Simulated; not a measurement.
# CdGe3, PBE: a self-consistent calculation at fixed positions

Program: an electronic-structure code (development build), plane waves with its own PAW datasets. The cell is a known structure type with other elements put in, at an estimated volume. It was generated, and needn't be a real material.

## Input

Lengths are in Å, energies in eV and positions fractional. Keys for the starting density, mixing and convergence are left out.

```yaml
crystal:
  lattice:
    - [3.791157, 2.188828, 1.54131]
    - [-3.791157, 2.188828, 1.54131]
    - [0.0, -4.377648, 1.54131]
  atoms:
    - { symbol: Cd, position: [0.0, 0.0, 0.0] }
    - { symbol: Ge, position: [0.5085, 0.0069, 0.5085] }
    - { symbol: Ge, position: [0.5085, 0.5085, 0.0069] }
    - { symbol: Ge, position: [0.0069, 0.5085, 0.5085] }
kpoints:
  mp_grid: { grid: [5, 5, 5], shift: [0.5, 0.5, 0.5] }
magnetization:
  spin_polarized: false
scf:
  occupations: { method: methfessel_paxton, width: 0.0434 }
  lower_state_search: "off"
hamiltonian:
  pseudopotentials: { kind: paw }
  xc: pbe
basis:
  ecutwfc: 420
```

## Result

- Free energy: -21137.9183 eV per cell, -5284.4796 eV per atom (its zero depends on the PAW datasets)
- Energy extrapolated to zero smearing: -21137.9180 eV per cell
- Valence electrons: 62
- k-points at the start of the run: 19
- Spin: not polarised

Electrons near each atom are the smooth valence density's integral over a sphere (radii in Å: Cd 1.40, Ge 1.40). The spheres may overlap, only waves up to 11 Å⁻¹ are summed, and the values aren't ionic charges.

| Atom | Electrons |
|---|---|
| Cd 1 | 19.05 |
| Ge 2 | 12.97 |
| Ge 3 | 12.97 |
| Ge 4 | 12.97 |

Long-wave Fourier components of the smooth valence density, as its integral over the cell times exp(-iG·r), in electrons:

| h k l | d, Å | Re | Im |
|---|---|---|---|
| 0 1 -1 | 3.791 | 4.51 | 0.00 |
| 1 0 -1 | 3.791 | 4.51 | 0.00 |
| 1 -1 0 | 3.791 | 4.51 | 0.00 |
| 0 0 1 | 3.781 | 4.53 | 0.69 |
| 0 1 0 | 3.781 | 4.53 | 0.69 |
| 1 0 0 | 3.781 | 4.53 | 0.69 |
| 1 1 -1 | 2.677 | 39.2 | -1.35 |
| 1 -1 1 | 2.677 | 39.2 | -1.35 |
| 1 -1 -1 | 2.677 | 39.2 | 1.35 |
| 1 1 -2 | 2.189 | 2.41 | -0.32 |
| 1 -2 1 | 2.189 | 2.41 | -0.32 |
| 2 -1 -1 | 2.189 | 2.41 | 0.32 |
| 0 1 -2 | 2.187 | 2.41 | -0.18 |
| 0 2 -1 | 2.187 | 2.41 | 0.18 |

This state isn't known to be the ground state.
